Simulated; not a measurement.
# Cu4HgTm, PBE: a self-consistent calculation at fixed positions

Program: an electronic-structure code (development build), plane waves with its own PAW datasets. The cell is a known structure type with other elements put in, then strained and with its atoms displaced. It was generated, and needn't be a real material.

## Input

Lengths are in Å, energies in eV and positions fractional. Keys for the starting density, mixing and convergence are left out.

```yaml
crystal:
  lattice:
    - [-0.046272, 3.629242, 3.577233]
    - [3.431948, 0.011481, 3.51948]
    - [3.531332, 3.670873, -0.087903]
  atoms:
    - { symbol: Cu, position: [0.414815, 0.394098, 0.349433] }
    - { symbol: Cu, position: [0.861684, 0.35615, 0.363653] }
    - { symbol: Cu, position: [0.362091, 0.359706, 0.837814] }
    - { symbol: Cu, position: [0.373853, 0.897298, 0.303304] }
    - { symbol: Hg, position: [0.9882, 0.131018, 0.86464] }
    - { symbol: Tm, position: [0.762421, 0.750142, 0.760715] }
kpoints:
  mp_grid: { grid: [4, 5, 4], shift: [0.5, 0.5, 0.5] }
magnetization:
  spin_polarized: false
scf:
  occupations: { method: fermi_dirac }
  lower_state_search: "off"
hamiltonian:
  pseudopotentials: { kind: paw }
  xc: pbe
basis:
  ecutwfc: 420
```

## Result

- Free energy: -53224.6662 eV per cell, -8870.7777 eV per atom (its zero depends on the PAW datasets)
- Energy extrapolated to zero smearing: -53224.4645 eV per cell
- Valence electrons: 119
- k-points at the start of the run: 40
- Spin: not polarised

Electrons near each atom are the smooth valence density's integral over a sphere (radii in Å: Cu 1.40, Hg 1.40, Tm 1.40). The spheres may overlap, only waves up to 11 Å⁻¹ are summed, and the values aren't ionic charges.

| Atom | Electrons |
|---|---|
| Cu 1 | 18.84 |
| Cu 2 | 18.87 |
| Cu 3 | 18.81 |
| Cu 4 | 18.74 |
| Hg 5 | 18.88 |
| Tm 6 | 21.13 |

Long-wave Fourier components of the smooth valence density, as its integral over the cell times exp(-iG·r), in electrons:

| h k l | d, Å | Re | Im |
|---|---|---|---|
| 0 0 1 | 4.222 | -5.66 | 2.84 |
| 1 0 0 | 4.158 | -8.82 | -0.47 |
| 1 1 1 | 4.084 | -22.6 | -8.96 |
| 0 1 0 | 4.065 | -9.87 | -18.5 |
| 1 0 1 | 3.644 | -6.86 | 13.3 |
| 1 1 0 | 3.590 | -2.86 | -9.17 |
| 0 1 1 | 3.502 | 3.18 | 2.85 |
| 0 1 -1 | 2.567 | 15.0 | -3.46 |
| 1 0 -1 | 2.560 | 19.6 | -16.9 |
| 2 1 1 | 2.547 | 24.3 | 10.6 |
| 1 1 2 | 2.544 | 18.2 | 12.1 |
| 1 -1 0 | 2.507 | 20.5 | 3.69 |
| 1 2 1 | 2.457 | 19.6 | 4.56 |
| 1 0 2 | 2.209 | 18.3 | -6.63 |

This state isn't known to be the ground state.
